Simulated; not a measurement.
# Sc2Fe2C6, a composed functional: a self-consistent calculation at fixed positions

Program: an electronic-structure code (development build), plane waves with its own PAW datasets. The cell is a known structure type with other elements put in, at an estimated volume. It was generated, and needn't be a real material.

## Input

Lengths are in Å, energies in eV and positions fractional. Keys for the starting density, mixing and convergence are left out.

```yaml
crystal:
  lattice:
    - [2.545811, 4.409473, 0.0]
    - [-2.545811, 4.409473, 0.0]
    - [0.0, -2.939645, 4.551411]
  atoms:
    - { symbol: Sc, position: [0.2105, 0.2105, 0.6315] }
    - { symbol: Sc, position: [0.7105, 0.7105, 0.1315] }
    - { symbol: Fe, position: [0.0, 0.0, 0.0] }
    - { symbol: Fe, position: [0.5, 0.5, 0.5] }
    - { symbol: C, position: [0.1205, 0.3997, 0.3135] }
    - { symbol: C, position: [0.7933, 0.1205, 0.3135] }
    - { symbol: C, position: [0.3997, 0.7933, 0.3135] }
    - { symbol: C, position: [0.2933, 0.8997, 0.8135] }
    - { symbol: C, position: [0.8997, 0.6205, 0.8135] }
    - { symbol: C, position: [0.6205, 0.2933, 0.8135] }
kpoints:
  mp_grid: { grid: [4, 4, 4], shift: [0.0, 0.0, 0.5] }
magnetization:
  spin_polarized: false
scf:
  occupations: { method: gaussian, width: 0.0247 }
  lower_state_search: "off"
hamiltonian:
  pseudopotentials: { kind: paw }
  xc: { exchange: pbe, correlation: pbe }
basis:
  ecutwfc: 420
```

## Result

- Free energy: -14724.0048 eV per cell, -1472.4005 eV per atom (its zero depends on the PAW datasets)
- Energy extrapolated to zero smearing: -14724.0045 eV per cell
- Valence electrons: 78
- k-points at the start of the run: 10
- Spin: not polarised

Electrons near each atom are the smooth valence density's integral over a sphere (radii in Å: Sc 1.40, Fe 1.40, C 1.06). The spheres may overlap, only waves up to 11 Å⁻¹ are summed, and the values aren't ionic charges.

| Atom | Electrons |
|---|---|
| Sc 1 | 10.79 |
| Sc 2 | 10.79 |
| Fe 3 | 16.75 |
| Fe 4 | 16.75 |
| C 5 | 3.70 |
| C 6 | 3.70 |
| C 7 | 3.70 |
| C 8 | 3.70 |
| C 9 | 3.70 |
| C 10 | 3.70 |

Long-wave Fourier components of the smooth valence density, as its integral over the cell times exp(-iG·r), in electrons:

| h k l | d, Å | Re | Im |
|---|---|---|---|
| 1 0 -1 | 3.704 | 13.3 | 8.78 |
| 0 1 -1 | 3.704 | 13.3 | 8.78 |
| 1 1 0 | 3.704 | 13.3 | -8.78 |
| 1 0 1 | 2.699 | 26.2 | 9.70 |
| 1 1 -2 | 2.699 | 26.2 | -9.70 |
| 0 1 1 | 2.699 | 26.2 | 9.70 |
| 2 1 -1 | 2.546 | 26.1 | 0.00 |
| 1 2 -1 | 2.546 | 26.1 | 0.00 |
| 1 -1 0 | 2.546 | 26.1 | 0.00 |
| 0 0 2 | 2.276 | 11.5 | -2.94 |
| 2 1 0 | 2.222 | -6.79 | 2.88 |
| 1 -1 1 | 2.222 | 6.79 | -2.88 |
| 1 -1 -1 | 2.222 | -6.79 | -2.88 |
| 2 1 -2 | 2.222 | 6.79 | 2.88 |

This state isn't known to be the ground state.
